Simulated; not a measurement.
# TmPt5, r2SCAN: a self-consistent calculation at fixed positions

Program: an electronic-structure code (development build), plane waves with its own PAW datasets. The cell is a known structure type with other elements put in, then strained and with its atoms displaced. It was generated, and needn't be a real material.

## Input

Lengths are in Å, energies in eV and positions fractional. Keys for the starting density, mixing and convergence are left out.

```yaml
crystal:
  lattice:
    - [2.659414, 4.617072, -0.003838]
    - [-2.664877, 4.620226, -0.00301]
    - [-0.000679, -0.003242, 4.365866]
  atoms:
    - { symbol: Tm, position: [0.998301, 0.016746, 0.01067] }
    - { symbol: Pt, position: [0.4913, 0.501302, 0.556046] }
    - { symbol: Pt, position: [0.482737, 0.999012, 0.522298] }
    - { symbol: Pt, position: [0.00307, 0.487679, 0.497743] }
    - { symbol: Pt, position: [0.348887, 0.324265, 0.979177] }
    - { symbol: Pt, position: [0.645163, 0.696913, 0.040284] }
kpoints:
  mp_grid: { grid: [4, 4, 4], shift: [0.0, 0.0, 0.0] }
magnetization:
  spin_polarized: false
scf:
  occupations: { method: tetrahedron }
  lower_state_search: standard
hamiltonian:
  pseudopotentials: { kind: paw }
  xc: r2scan
basis:
  ecutwfc: 500
```

## Result

- Free energy: -75608.7670 eV per cell, -12601.4612 eV per atom (its zero depends on the PAW datasets)
- Valence electrons: 113
- k-points at the start of the run: 36
- Spin: not polarised

Electrons near each atom are the smooth valence density's integral over a sphere (radii in Å: Tm 1.40, Pt 1.40). The spheres may overlap, only waves up to 11 Å⁻¹ are summed, and the values aren't ionic charges.

| Atom | Electrons |
|---|---|
| Tm 1 | 20.75 |
| Pt 2 | 17.28 |
| Pt 3 | 17.31 |
| Pt 4 | 17.17 |
| Pt 5 | 17.31 |
| Pt 6 | 17.21 |

Long-wave Fourier components of the smooth valence density, as its integral over the cell times exp(-iG·r), in electrons:

| h k l | d, Å | Re | Im |
|---|---|---|---|
| 1 1 0 | 4.619 | -9.91 | -2.94 |
| 0 1 0 | 4.615 | -6.61 | -2.16 |
| 1 0 0 | 4.611 | -12.4 | -2.73 |
| 0 0 1 | 4.366 | 5.12 | 3.66 |
| 1 1 -1 | 3.175 | 20.6 | -1.62 |
| 0 1 -1 | 3.172 | 14.3 | 2.36 |
| 1 0 -1 | 3.172 | 9.43 | 7.63 |
| 0 1 1 | 3.171 | 22.1 | -3.63 |
| 1 1 1 | 3.170 | 12.9 | 3.00 |
| 1 0 1 | 3.168 | 17.2 | -4.13 |
| 1 2 0 | 2.667 | 23.5 | -5.33 |
| 2 1 0 | 2.664 | 23.6 | -1.03 |
| 1 -1 0 | 2.662 | 23.4 | 3.83 |
| 2 2 0 | 2.309 | 28.8 | 1.73 |

This state isn't known to be the ground state.
